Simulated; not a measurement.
# Os2Si2La, r2SCAN: a self-consistent calculation at fixed positions

Program: an electronic-structure code (development build), plane waves with its own PAW datasets. The cell is strained, with displaced atoms. It was generated, and needn't be a real material.

## Input

Lengths are in Å, energies in eV and positions fractional. Keys for the starting density, mixing and convergence are left out.

```yaml
crystal:
  lattice:
    - [0.037074, 4.132311, 0.062945]
    - [4.060143, 0.037074, 0.021811]
    - [2.022482, 2.009292, -4.842666]
  atoms:
    - { symbol: Os, position: [0.805407, 0.234896, 0.518413] }
    - { symbol: Os, position: [0.259182, 0.776084, 0.487352] }
    - { symbol: Si, position: [0.388831, 0.390726, 0.213022] }
    - { symbol: Si, position: [0.626237, 0.624188, 0.749486] }
    - { symbol: La, position: [0.988393, 0.030071, 0.999947] }
kpoints:
  mp_grid: { grid: [5, 5, 4], shift: [0.5, 0.5, 0.0] }
magnetization:
  spin_polarized: false
scf:
  occupations: { method: cold, width: 0.0526 }
  lower_state_search: "off"
hamiltonian:
  pseudopotentials: { kind: paw }
  xc: r2scan
basis:
  ecutwfc: 500
```

## Result

- Free energy: -30340.3024 eV per cell, -6068.0605 eV per atom (its zero depends on the PAW datasets)
- Energy extrapolated to zero smearing: -30340.3029 eV per cell
- Valence electrons: 51
- k-points at the start of the run: 51
- Spin: not polarised

Electrons near each atom are the smooth valence density's integral over a sphere (radii in Å: Os 1.40, Si 1.40, La 1.40). The spheres may overlap, only waves up to 11 Å⁻¹ are summed, and the values aren't ionic charges.

| Atom | Electrons |
|---|---|
| Os 1 | 15.27 |
| Os 2 | 15.21 |
| Si 3 | 4.12 |
| Si 4 | 4.35 |
| La 5 | 8.40 |

Long-wave Fourier components of the smooth valence density, as its integral over the cell times exp(-iG·r), in electrons:

| h k l | d, Å | Re | Im |
|---|---|---|---|
| 0 0 1 | 4.883 | -17.7 | 0.55 |
| 1 0 0 | 3.846 | 6.17 | -0.09 |
| 1 0 1 | 3.763 | -2.38 | 1.41 |
| 0 1 0 | 3.762 | 5.72 | -1.04 |
| 0 1 1 | 3.735 | 2.11 | -1.21 |
| 1 1 1 | 2.921 | -11.3 | 4.14 |
| 1 -1 0 | 2.870 | -11.0 | 3.81 |
| 1 0 -1 | 2.595 | 3.06 | 0.23 |
| 0 1 -1 | 2.553 | 0.13 | -0.59 |
| 1 1 0 | 2.540 | 17.4 | -3.89 |
| 0 1 2 | 2.527 | 2.45 | -0.35 |
| 1 0 2 | 2.520 | 8.27 | -0.86 |
| 1 -1 -1 | 2.489 | 16.9 | -1.49 |
| 1 1 2 | 2.476 | 16.4 | -4.12 |

This state isn't known to be the ground state.
